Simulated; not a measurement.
# ZrSi, r2SCAN: a self-consistent calculation at fixed positions

Program: an electronic-structure code (development build), plane waves with its own PAW datasets. The cell is a known structure type with other elements put in, at an estimated volume. It was generated, and needn't be a real material.

## Input

Lengths are in Å, energies in eV and positions fractional. Keys for the starting density, mixing and convergence are left out.

```yaml
crystal:
  lattice:
    - [0.0, 2.611199, 2.611199]
    - [2.611199, 0.0, 2.611199]
    - [2.611199, 2.611199, 0.0]
  atoms:
    - { symbol: Zr, position: [0.0, 0.0, 0.0] }
    - { symbol: Si, position: [0.5, 0.5, 0.5] }
kpoints:
  mp_grid: { grid: [6, 6, 6], shift: [0.0, 0.0, 0.0] }
magnetization:
  spin_polarized: false
scf:
  occupations: { method: fermi_dirac }
  lower_state_search: "off"
hamiltonian:
  pseudopotentials: { kind: paw }
  xc: r2scan
basis:
  ecutwfc: 500
```

## Result

- Free energy: -4835.4441 eV per cell, -2417.7221 eV per atom (its zero depends on the PAW datasets)
- Energy extrapolated to zero smearing: -4835.4365 eV per cell
- Valence electrons: 16
- k-points at the start of the run: 16
- Spin: not polarised

Electrons near each atom are the smooth valence density's integral over a sphere (radii in Å: Zr 1.40, Si 1.40). The spheres may overlap, only waves up to 11 Å⁻¹ are summed, and the values aren't ionic charges.

| Atom | Electrons |
|---|---|
| Zr 1 | 10.25 |
| Si 2 | 3.79 |

Long-wave Fourier components of the smooth valence density, as the integral over the cell of the density times exp(-iG·r), in electrons:

| h k l | d, Å | Re | Im |
|---|---|---|---|
| 0 0 1 | 3.015 | 4.80 | 0.00 |
| 0 1 0 | 3.015 | 4.80 | 0.00 |
| 1 0 0 | 3.015 | 4.80 | 0.00 |
| 1 1 1 | 3.015 | 4.80 | 0.00 |
| 0 1 1 | 2.611 | 5.59 | 0.00 |
| 1 0 1 | 2.611 | 5.59 | 0.00 |
| 1 1 0 | 2.611 | 5.59 | 0.00 |
| 0 1 -1 | 1.846 | 2.55 | 0.00 |
| 1 0 -1 | 1.846 | 2.55 | 0.00 |
| 1 1 2 | 1.846 | 2.55 | 0.00 |
| 1 2 1 | 1.846 | 2.55 | 0.00 |
| 1 -1 0 | 1.846 | 2.55 | 0.00 |
| 2 1 1 | 1.846 | 2.55 | 0.00 |
| 0 1 2 | 1.575 | 1.94 | 0.00 |

This state isn't known to be the ground state.
